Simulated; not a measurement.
# Cs3Se2O8H, PBE: a self-consistent calculation at fixed positions

Program: an electronic-structure code (development build), plane waves with its own PAW datasets. The cell is strained, with displaced atoms. It was generated, and needn't be a real material.

## Input

Lengths are in Å, energies in eV and positions fractional. Keys for the starting density, mixing and convergence are left out.

```yaml
crystal:
  lattice:
    - [5.434594, 3.272035, -0.116586]
    - [5.481113, -3.351374, -0.07314]
    - [3.363736, 0.029641, -7.869975]
  atoms:
    - { symbol: Cs, position: [0.973662, 0.997719, 0.021644] }
    - { symbol: Cs, position: [0.209522, 0.200536, 0.400368] }
    - { symbol: Cs, position: [0.796306, 0.808847, 0.608383] }
    - { symbol: Se, position: [0.423651, 0.443012, 0.750534] }
    - { symbol: Se, position: [0.602171, 0.574115, 0.217531] }
    - { symbol: O, position: [0.716942, 0.257209, 0.301917] }
    - { symbol: O, position: [0.730957, 0.317705, 0.69493] }
    - { symbol: O, position: [0.313467, 0.709697, 0.684802] }
    - { symbol: O, position: [0.281121, 0.691884, 0.288782] }
    - { symbol: O, position: [0.383685, 0.377566, 0.980243] }
    - { symbol: O, position: [0.605032, 0.623461, 0.027288] }
    - { symbol: O, position: [0.317134, 0.282468, 0.749223] }
    - { symbol: O, position: [0.72153, 0.714837, 0.264292] }
    - { symbol: H, position: [0.49092, 0.508625, 0.983114] }
kpoints:
  mp_grid: { grid: [4, 3, 3], shift: [0.0, 0.0, 0.5] }
magnetization:
  spin_polarized: false
scf:
  occupations: { method: fermi_dirac }
  lower_state_search: "off"
hamiltonian:
  pseudopotentials: { kind: paw }
  xc: pbe
basis:
  ecutwfc: 420
```

## Result

- Free energy: -32500.5685 eV per cell, -2321.4692 eV per atom (its zero depends on the PAW datasets)
- Energy extrapolated to zero smearing: -32500.5685 eV per cell
- Valence electrons: 108
- k-points at the start of the run: 19
- Spin: not polarised

Electrons near each atom are the smooth valence density's integral over a sphere (radii in Å: Cs 1.40, Se 1.40, O 0.95, H 0.66). The spheres may overlap, only waves up to 11 Å⁻¹ are summed, and the values aren't ionic charges.

| Atom | Electrons |
|---|---|
| Cs 1 | 6.70 |
| Cs 2 | 6.69 |
| Cs 3 | 6.69 |
| Se 4 | 19.22 |
| Se 5 | 18.00 |
| O 6 | 5.61 |
| O 7 | 5.73 |
| O 8 | 5.99 |
| O 9 | 5.65 |
| O 10 | 5.67 |
| O 11 | 5.95 |
| O 12 | 6.05 |
| O 13 | 5.77 |
| H 14 | 0.59 |

Long-wave Fourier components of the smooth valence density, as its integral over the cell times exp(-iG·r), in electrons:

| h k l | d, Å | Re | Im |
|---|---|---|---|
| 0 0 1 | 7.810 | 2.83 | -0.98 |
| 0 1 0 | 5.563 | -31.7 | 1.19 |
| 1 0 0 | 5.468 | -31.2 | 3.24 |
| 1 1 1 | 5.295 | -18.6 | 1.43 |
| 0 1 1 | 5.082 | 9.22 | -1.15 |
| 1 0 1 | 5.077 | 11.7 | -1.85 |
| 1 1 0 | 4.981 | 25.0 | -0.01 |
| 0 1 -1 | 4.128 | -21.3 | 3.27 |
| 1 0 -1 | 4.053 | -23.6 | 4.61 |
| 1 1 2 | 3.958 | -20.0 | -4.67 |
| 0 0 2 | 3.905 | -32.2 | -6.98 |
| 1 0 2 | 3.605 | 32.5 | 1.53 |
| 1 1 -1 | 3.587 | 30.1 | -3.05 |
| 0 1 2 | 3.582 | 35.9 | 2.97 |

This state isn't known to be the ground state.
